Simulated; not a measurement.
# Sc8Co4, r2SCAN: a self-consistent calculation at fixed positions

Program: an electronic-structure code (development build), plane waves with its own PAW datasets. The cell is a known structure type with other elements put in, at an estimated volume. It was generated, and needn't be a real material.

## Input

Lengths are in Å, energies in eV and positions fractional. Keys for the starting density, mixing and convergence are left out.

```yaml
crystal:
  lattice:
    - [6.346719, 0.0, 0.0]
    - [0.0, 4.323895, 0.0]
    - [0.0, 0.0, 7.900664]
  atoms:
    - { symbol: Sc, position: [0.983, 0.25, 0.675] }
    - { symbol: Sc, position: [0.517, 0.75, 0.175] }
    - { symbol: Sc, position: [0.483, 0.25, 0.825] }
    - { symbol: Sc, position: [0.017, 0.75, 0.325] }
    - { symbol: Sc, position: [0.852, 0.25, 0.074] }
    - { symbol: Sc, position: [0.648, 0.75, 0.574] }
    - { symbol: Sc, position: [0.352, 0.25, 0.426] }
    - { symbol: Sc, position: [0.148, 0.75, 0.926] }
    - { symbol: Co, position: [0.257, 0.25, 0.103] }
    - { symbol: Co, position: [0.243, 0.75, 0.603] }
    - { symbol: Co, position: [0.757, 0.25, 0.397] }
    - { symbol: Co, position: [0.743, 0.75, 0.897] }
kpoints:
  mp_grid: { grid: [3, 4, 3], shift: [0.5, 0.5, 0.5] }
magnetization:
  spin_polarized: false
scf:
  occupations: { method: methfessel_paxton, width: 0.0316 }
  lower_state_search: "off"
hamiltonian:
  pseudopotentials: { kind: paw }
  xc: r2scan
basis:
  ecutwfc: 500
```

## Result

- Free energy: -37652.1066 eV per cell, -3137.6756 eV per atom (its zero depends on the PAW datasets)
- Energy extrapolated to zero smearing: -37652.1066 eV per cell
- Valence electrons: 156
- k-points at the start of the run: 8
- Spin: not polarised

Electrons near each atom are the smooth valence density's integral over a sphere (radii in Å: Sc 1.40, Co 1.39). The spheres may overlap, only waves up to 11 Å⁻¹ are summed, and the values aren't ionic charges.

| Atom | Electrons |
|---|---|
| Sc 1 | 9.55 |
| Sc 2 | 9.55 |
| Sc 3 | 9.55 |
| Sc 4 | 9.55 |
| Sc 5 | 9.74 |
| Sc 6 | 9.74 |
| Sc 7 | 9.74 |
| Sc 8 | 9.74 |
| Co 9 | 16.75 |
| Co 10 | 16.75 |
| Co 11 | 16.75 |
| Co 12 | 16.75 |

Long-wave Fourier components of the smooth valence density, as the integral over the cell of the density times exp(-iG·r), in electrons:

| h k l | d, Å | Re | Im |
|---|---|---|---|
| 1 0 1 | 4.948 | 0.79 | 0.00 |
| 1 0 -1 | 4.948 | 0.79 | 0.00 |
| 0 0 2 | 3.950 | 16.0 | 0.00 |
| 0 1 1 | 3.793 | -20.6 | 0.00 |
| 0 1 -1 | 3.793 | 20.6 | 0.00 |
| 1 0 2 | 3.354 | -31.4 | 0.00 |
| 1 0 -2 | 3.354 | 31.4 | 0.00 |
| 1 1 1 | 3.256 | -24.0 | 0.00 |
| 1 1 -1 | 3.256 | -24.0 | 0.00 |
| 1 -1 1 | 3.256 | 24.0 | 0.00 |
| 1 -1 -1 | 3.256 | 24.0 | 0.00 |
| 2 0 0 | 3.173 | -33.8 | 0.00 |
| 2 0 1 | 2.945 | 8.62 | 0.00 |
| 2 0 -1 | 2.945 | -8.62 | 0.00 |

This state isn't known to be the ground state. Spin polarisation was switched off, and a magnetic state may lie much lower.
